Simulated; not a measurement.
# In2Cr4S8, r2SCAN: a self-consistent calculation at fixed positions

Program: an electronic-structure code (development build), plane waves with its own PAW datasets. The cell is a known structure type with other elements put in, then strained and with its atoms displaced. It was generated, and needn't be a real material.

## Input

Lengths are in Å, energies in eV and positions fractional. Keys for the starting density, mixing and convergence are left out.

```yaml
crystal:
  lattice:
    - [-0.023495, 5.208443, 5.240372]
    - [5.17936, -0.06804, 5.284918]
    - [5.255422, 5.329051, -0.144102]
  atoms:
    - { symbol: In, position: [0.044552, 0.957067, 0.010364] }
    - { symbol: In, position: [0.253622, 0.205168, 0.26247] }
    - { symbol: Cr, position: [0.653378, 0.647658, 0.612384] }
    - { symbol: Cr, position: [0.123728, 0.633584, 0.615186] }
    - { symbol: Cr, position: [0.590487, 0.670339, 0.136045] }
    - { symbol: Cr, position: [0.657319, 0.103546, 0.629373] }
    - { symbol: S, position: [0.347159, 0.435755, 0.344272] }
    - { symbol: S, position: [0.379156, 0.868308, 0.862153] }
    - { symbol: S, position: [0.408534, 0.358387, 0.814396] }
    - { symbol: S, position: [0.889004, 0.376248, 0.860402] }
    - { symbol: S, position: [0.809199, 0.419473, 0.376757] }
    - { symbol: S, position: [0.847667, 0.920132, 0.878528] }
    - { symbol: S, position: [0.375807, 0.844972, 0.396951] }
    - { symbol: S, position: [0.823649, 0.860188, 0.451334] }
kpoints:
  mp_grid: { grid: [3, 3, 3], shift: [0.5, 0.5, 0.5] }
magnetization:
  spin_polarized: false
scf:
  occupations: { method: cold, width: 0.1572 }
  lower_state_search: "off"
hamiltonian:
  pseudopotentials: { kind: paw }
  xc: r2scan
basis:
  ecutwfc: 500
```

## Result

- Free energy: -31999.7718 eV per cell, -2285.6980 eV per atom (its zero depends on the PAW datasets)
- Energy extrapolated to zero smearing: -31999.7658 eV per cell
- Valence electrons: 130
- k-points at the start of the run: 14
- Spin: not polarised

Electrons near each atom are the smooth valence density's integral over a sphere (radii in Å: In 1.40, Cr 1.40, S 1.32). The spheres may overlap, only waves up to 11 Å⁻¹ are summed, and the values aren't ionic charges.

| Atom | Electrons |
|---|---|
| In 1 | 11.89 |
| In 2 | 11.51 |
| Cr 3 | 13.39 |
| Cr 4 | 12.97 |
| Cr 5 | 13.04 |
| Cr 6 | 13.28 |
| S 7 | 5.30 |
| S 8 | 5.67 |
| S 9 | 5.28 |
| S 10 | 5.24 |
| S 11 | 5.30 |
| S 12 | 5.44 |
| S 13 | 5.58 |
| S 14 | 5.65 |

Long-wave Fourier components of the smooth valence density, as its integral over the cell times exp(-iG·r), in electrons:

| h k l | d, Å | Re | Im |
|---|---|---|---|
| 0 0 1 | 6.237 | -12.1 | 7.85 |
| 0 1 0 | 6.118 | -0.22 | 17.1 |
| 1 0 0 | 6.052 | -8.64 | 7.17 |
| 1 1 1 | 6.016 | -9.31 | -9.10 |
| 1 1 0 | 5.332 | -1.69 | -2.56 |
| 1 0 1 | 5.300 | -6.67 | -2.16 |
| 0 1 1 | 5.228 | 6.31 | -0.36 |
| 0 1 -1 | 3.827 | 16.8 | -2.83 |
| 1 0 -1 | 3.768 | 19.2 | -9.66 |
| 1 1 2 | 3.740 | 18.9 | 3.71 |
| 1 -1 0 | 3.705 | 14.8 | 2.38 |
| 1 2 1 | 3.699 | 16.5 | 7.81 |
| 2 1 1 | 3.694 | 17.5 | -1.69 |
| 1 1 -1 | 3.259 | 27.9 | -19.7 |

This state isn't known to be the ground state.
